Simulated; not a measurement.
# Ge2Cl6Rb2, r2SCAN: a self-consistent calculation at fixed positions

Program: an electronic-structure code (development build), plane waves with its own PAW datasets. The cell is strained, with displaced atoms. It was generated, and needn't be a real material.

## Input

Lengths are in Å, energies in eV and positions fractional. Keys for the starting density, mixing and convergence are left out.

```yaml
crystal:
  lattice:
    - [8.094482, -0.024318, -0.214849]
    - [-0.02113, 7.034617, -0.340923]
    - [-1.8032, -0.268406, 5.475052]
  atoms:
    - { symbol: Ge, position: [0.093389, 0.229088, 0.090876] }
    - { symbol: Ge, position: [0.928712, 0.750653, 0.929203] }
    - { symbol: Cl, position: [0.152763, 0.264909, 0.702624] }
    - { symbol: Cl, position: [0.850144, 0.751054, 0.348158] }
    - { symbol: Cl, position: [0.313127, 0.012298, 0.202348] }
    - { symbol: Cl, position: [0.696918, 0.466858, 0.80347] }
    - { symbol: Cl, position: [0.71802, 0.009224, 0.789682] }
    - { symbol: Cl, position: [0.311159, 0.479299, 0.180405] }
    - { symbol: Rb, position: [0.713816, 0.253728, 0.28746] }
    - { symbol: Rb, position: [0.295931, 0.794969, 0.701335] }
kpoints:
  mp_grid: { grid: [3, 3, 4], shift: [0.5, 0.5, 0.5] }
magnetization:
  spin_polarized: false
scf:
  occupations: { method: fermi_dirac }
  lower_state_search: "off"
hamiltonian:
  pseudopotentials: { kind: paw }
  xc: r2scan
basis:
  ecutwfc: 500
```

## Result

- Free energy: -21676.4474 eV per cell, -2167.6447 eV per atom (its zero depends on the PAW datasets)
- Energy extrapolated to zero smearing: -21676.4474 eV per cell
- Valence electrons: 88
- k-points at the start of the run: 18
- Spin: not polarised

Electrons near each atom are the smooth valence density's integral over a sphere (radii in Å: Ge 1.40, Cl 1.28, Rb 1.40). The spheres may overlap, only waves up to 11 Å⁻¹ are summed, and the values aren't ionic charges.

| Atom | Electrons |
|---|---|
| Ge 1 | 12.62 |
| Ge 2 | 12.30 |
| Cl 3 | 6.21 |
| Cl 4 | 6.15 |
| Cl 5 | 6.25 |
| Cl 6 | 6.17 |
| Cl 7 | 6.19 |
| Cl 8 | 6.23 |
| Rb 9 | 7.45 |
| Rb 10 | 7.46 |

Long-wave Fourier components of the smooth valence density, as its integral over the cell times exp(-iG·r), in electrons:

| h k l | d, Å | Re | Im |
|---|---|---|---|
| 1 0 0 | 7.617 | 17.6 | -0.96 |
| 0 1 0 | 7.008 | 3.15 | -3.18 |
| 0 0 1 | 5.406 | 19.6 | -0.38 |
| 1 0 -1 | 5.347 | 19.0 | -2.86 |
| 1 -1 0 | 5.258 | 9.18 | -3.49 |
| 1 1 0 | 5.063 | -6.66 | -0.48 |
| 0 1 -1 | 4.501 | 12.7 | -2.37 |
| 1 1 -1 | 4.405 | -5.90 | -0.78 |
| 1 -1 -1 | 4.112 | 9.00 | 2.05 |
| 0 1 1 | 4.089 | -12.4 | -1.43 |
| 1 0 1 | 3.837 | 7.65 | -1.77 |
| 2 0 0 | 3.808 | -15.9 | 0.93 |
| 2 0 -1 | 3.774 | 4.37 | -0.70 |
| 0 2 0 | 3.504 | -21.3 | 2.80 |

This state isn't known to be the ground state.
